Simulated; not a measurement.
# Mn2C2O6, r2SCAN: a self-consistent calculation at fixed positions

Program: an electronic-structure code (development build), plane waves with its own PAW datasets. The cell is strained, with displaced atoms. It was generated, and needn't be a real material.

## Input

Lengths are in Å, energies in eV and positions fractional. Keys for the starting density, mixing and convergence are left out.

```yaml
crystal:
  lattice:
    - [4.73293, -0.003795, 0.002266]
    - [-2.369751, 4.07727, 0.020768]
    - [-2.365086, 1.387977, 5.257584]
  atoms:
    - { symbol: Mn, position: [0.993966, 0.996987, 0.000573] }
    - { symbol: Mn, position: [0.490869, 0.507029, 0.503525] }
    - { symbol: C, position: [0.259212, 0.751192, 0.75871] }
    - { symbol: C, position: [0.741865, 0.248393, 0.253386] }
    - { symbol: O, position: [0.513969, 0.753017, 0.751467] }
    - { symbol: O, position: [0.266134, 0.028267, 0.766565] }
    - { symbol: O, position: [0.976486, 0.491664, 0.75128] }
    - { symbol: O, position: [0.474824, 0.245578, 0.242799] }
    - { symbol: O, position: [0.752757, 0.976706, 0.25078] }
    - { symbol: O, position: [0.029706, 0.52849, 0.252794] }
kpoints:
  mp_grid: { grid: [5, 5, 4], shift: [0.0, 0.5, 0.5] }
magnetization:
  spin_polarized: false
scf:
  occupations: { method: fermi_dirac }
  lower_state_search: "off"
hamiltonian:
  pseudopotentials: { kind: paw }
  xc: r2scan
basis:
  ecutwfc: 500
```

## Result

- Free energy: -11717.4723 eV per cell, -1171.7472 eV per atom (its zero depends on the PAW datasets)
- Energy extrapolated to zero smearing: -11717.2519 eV per cell
- Valence electrons: 74
- k-points at the start of the run: 50
- Spin: not polarised

Electrons near each atom are the smooth valence density's integral over a sphere (radii in Å: Mn 1.40, C 1.06, O 0.95). The spheres may overlap, only waves up to 11 Å⁻¹ are summed, and the values aren't ionic charges.

| Atom | Electrons |
|---|---|
| Mn 1 | 14.21 |
| Mn 2 | 14.19 |
| C 3 | 6.16 |
| C 4 | 5.86 |
| O 5 | 6.08 |
| O 6 | 5.95 |
| O 7 | 5.98 |
| O 8 | 6.04 |
| O 9 | 5.94 |
| O 10 | 5.91 |

Long-wave Fourier components of the smooth valence density, as its integral over the cell times exp(-iG·r), in electrons:

| h k l | d, Å | Re | Im |
|---|---|---|---|
| 0 0 1 | 5.251 | 0.90 | 0.23 |
| 1 -1 -1 | 3.968 | -0.16 | -1.20 |
| 1 0 0 | 3.965 | -0.71 | -0.77 |
| 0 1 0 | 3.935 | 0.25 | 1.24 |
| 0 1 1 | 3.635 | 11.5 | -0.87 |
| 1 -1 0 | 3.627 | 10.3 | 0.93 |
| 1 0 -1 | 3.621 | 10.7 | 1.27 |
| 1 0 1 | 2.846 | 29.5 | -0.43 |
| 1 -1 -2 | 2.845 | 29.9 | 2.46 |
| 0 1 -1 | 2.817 | 30.2 | 0.04 |
| 0 0 2 | 2.626 | -8.58 | 0.56 |
| 0 1 2 | 2.506 | -0.48 | 1.16 |
| 1 -1 1 | 2.492 | 0.25 | -1.74 |
| 1 0 -2 | 2.489 | -0.23 | -0.59 |

This state isn't known to be the ground state.
